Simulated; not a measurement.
# Yb2P2, LDA +U: a self-consistent calculation at fixed positions

Program: an electronic-structure code (development build), plane waves with its own PAW datasets. The cell is a known structure type with other elements put in, at an estimated volume. It was generated, and needn't be a real material.

## Input

Lengths are in Å, energies in eV and positions fractional. Keys for the starting density, mixing and convergence are left out.

```yaml
crystal:
  lattice:
    - [2.81051862, 2.81051862, 0.0]
    - [-2.81051862, 2.81051862, 0.0]
    - [0.0, 0.0, 5.62103723]
  atoms:
    - { symbol: Yb, position: [0.0, 0.0, 0.0], spin: 1.0 }
    - { symbol: Yb, position: [0.5, 0.5, 0.5], spin: 1.0 }
    - { symbol: P, position: [0.0, 0.0, 0.5] }
    - { symbol: P, position: [0.5, 0.5, 0.0] }
kpoints:
  mp_grid: { grid: [5, 5, 3], shift: [0.5, 0.5, 0.0] }
magnetization:
  spin_polarized: true
scf:
  occupations: { method: fermi_dirac, width: 0.0445 }
hamiltonian:
  pseudopotentials: { kind: paw }
  xc: lda
  hubbard:
    projectors: all-electron-ortho-atomic
    sites: [{ species: Yb, l: f, u_eff: 6.11 }]
basis:
  ecutwfc: 420
```

## Result

- Free energy: -28576.2288 eV per cell, -7144.0572 eV per atom (its zero depends on the PAW datasets)
- Energy extrapolated to zero smearing: -28576.2155 eV per cell
- Valence electrons: 58
- k-points at the start of the run: 38 (the crystal's symmetry wasn't imposed)
- Spin: collinear, with every site's spin moment under 0.01 μB

Electrons near each atom are the smooth valence density's integral over a sphere (radii in Å: Yb 1.40, P 1.39). The spheres may overlap, only waves up to 11 Å⁻¹ are summed, and the values aren't ionic charges.

| Atom | Electrons |
|---|---|
| Yb 1 | 22.20 |
| Yb 2 | 22.20 |
| P 3 | 4.48 |
| P 4 | 4.48 |

Long-wave Fourier components of the smooth valence density, as its integral over the cell times exp(-iG·r), in electrons:

| h k l | d, Å | Re | Im |
|---|---|---|---|
| 0 1 1 | 3.245 | 30.2 | 0.00 |
| 0 1 -1 | 3.245 | 30.2 | 0.00 |
| 1 0 1 | 3.245 | 30.2 | 0.00 |
| 1 0 -1 | 3.245 | 30.2 | 0.00 |
| 1 1 0 | 2.811 | 34.8 | 0.00 |
| 1 -1 0 | 2.811 | 34.8 | 0.00 |
| 0 0 2 | 2.811 | 34.7 | 0.00 |
| 0 2 0 | 1.987 | 24.3 | 0.00 |
| 2 0 0 | 1.987 | 24.3 | 0.00 |
| 1 1 2 | 1.987 | 24.3 | 0.00 |
| 1 1 -2 | 1.987 | 24.3 | 0.00 |
| 1 -1 2 | 1.987 | 24.3 | 0.00 |
| 1 -1 -2 | 1.987 | 24.3 | 0.00 |
| 1 2 1 | 1.695 | 19.6 | 0.00 |

This state isn't known to be the ground state.
